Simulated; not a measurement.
# As4KClO6, r2SCAN: a self-consistent calculation at fixed positions

Program: an electronic-structure code (development build), plane waves with its own PAW datasets. The cell is strained, with displaced atoms. It was generated, and needn't be a real material.

## Input

Lengths are in Å, energies in eV and positions fractional. Keys for the starting density, mixing and convergence are left out.

```yaml
crystal:
  lattice:
    - [5.262311, -0.003824, 0.090939]
    - [-2.634467, 4.465885, 0.013201]
    - [0.15398, 0.114711, 8.874953]
  atoms:
    - { symbol: As, position: [0.328696, 0.704408, 0.308279] }
    - { symbol: As, position: [0.659678, 0.303661, 0.305557] }
    - { symbol: As, position: [0.365542, 0.666113, 0.70513] }
    - { symbol: As, position: [0.679035, 0.297315, 0.683539] }
    - { symbol: K, position: [0.986771, 0.964016, 0.988945] }
    - { symbol: Cl, position: [0.005088, 0.022647, 0.520446] }
    - { symbol: O, position: [0.483837, 0.511496, 0.185799] }
    - { symbol: O, position: [0.021012, 0.529351, 0.153335] }
    - { symbol: O, position: [0.540365, 0.034516, 0.153314] }
    - { symbol: O, position: [0.525552, 0.492473, 0.826815] }
    - { symbol: O, position: [0.522892, 0.024002, 0.785708] }
    - { symbol: O, position: [0.001565, 0.561863, 0.804978] }
kpoints:
  mp_grid: { grid: [4, 4, 2], shift: [0.5, 0.0, 0.5] }
magnetization:
  spin_polarized: false
scf:
  occupations: { method: fermi_dirac }
  lower_state_search: "off"
hamiltonian:
  pseudopotentials: { kind: paw }
  xc: r2scan
basis:
  ecutwfc: 500
```

## Result

- Free energy: -25492.0803 eV per cell, -2124.3400 eV per atom (its zero depends on the PAW datasets)
- Energy extrapolated to zero smearing: -25492.0802 eV per cell
- Valence electrons: 112
- k-points at the start of the run: 16
- Spin: not polarised

Electrons near each atom are the smooth valence density's integral over a sphere (radii in Å: As 1.40, K 1.40, Cl 1.28, O 0.95). The spheres may overlap, only waves up to 11 Å⁻¹ are summed, and the values aren't ionic charges.

| Atom | Electrons |
|---|---|
| As 1 | 14.21 |
| As 2 | 14.22 |
| As 3 | 14.84 |
| As 4 | 15.70 |
| K 5 | 7.81 |
| Cl 6 | 6.17 |
| O 7 | 5.58 |
| O 8 | 5.53 |
| O 9 | 5.65 |
| O 10 | 5.66 |
| O 11 | 6.17 |
| O 12 | 5.69 |

Long-wave Fourier components of the smooth valence density, as its integral over the cell times exp(-iG·r), in electrons:

| h k l | d, Å | Re | Im |
|---|---|---|---|
| 0 0 1 | 8.869 | -2.70 | 2.80 |
| 1 -1 0 | 4.536 | -27.2 | -0.39 |
| 1 0 0 | 4.527 | -23.8 | 3.46 |
| 0 1 0 | 4.463 | -15.8 | 1.04 |
| 0 0 2 | 4.434 | -43.4 | -3.85 |
| 1 0 1 | 4.105 | 3.16 | -0.09 |
| 1 -1 1 | 4.066 | 6.31 | 0.96 |
| 0 1 1 | 4.029 | 1.82 | 3.51 |
| 1 -1 -1 | 4.011 | 7.82 | -4.90 |
| 1 0 -1 | 3.964 | 8.98 | -0.26 |
| 0 1 -1 | 3.945 | 2.03 | 4.33 |
| 1 0 2 | 3.238 | 34.4 | 0.20 |
| 1 -1 2 | 3.197 | 34.9 | 0.74 |
| 0 1 2 | 3.188 | 21.2 | -1.48 |

This state isn't known to be the ground state.
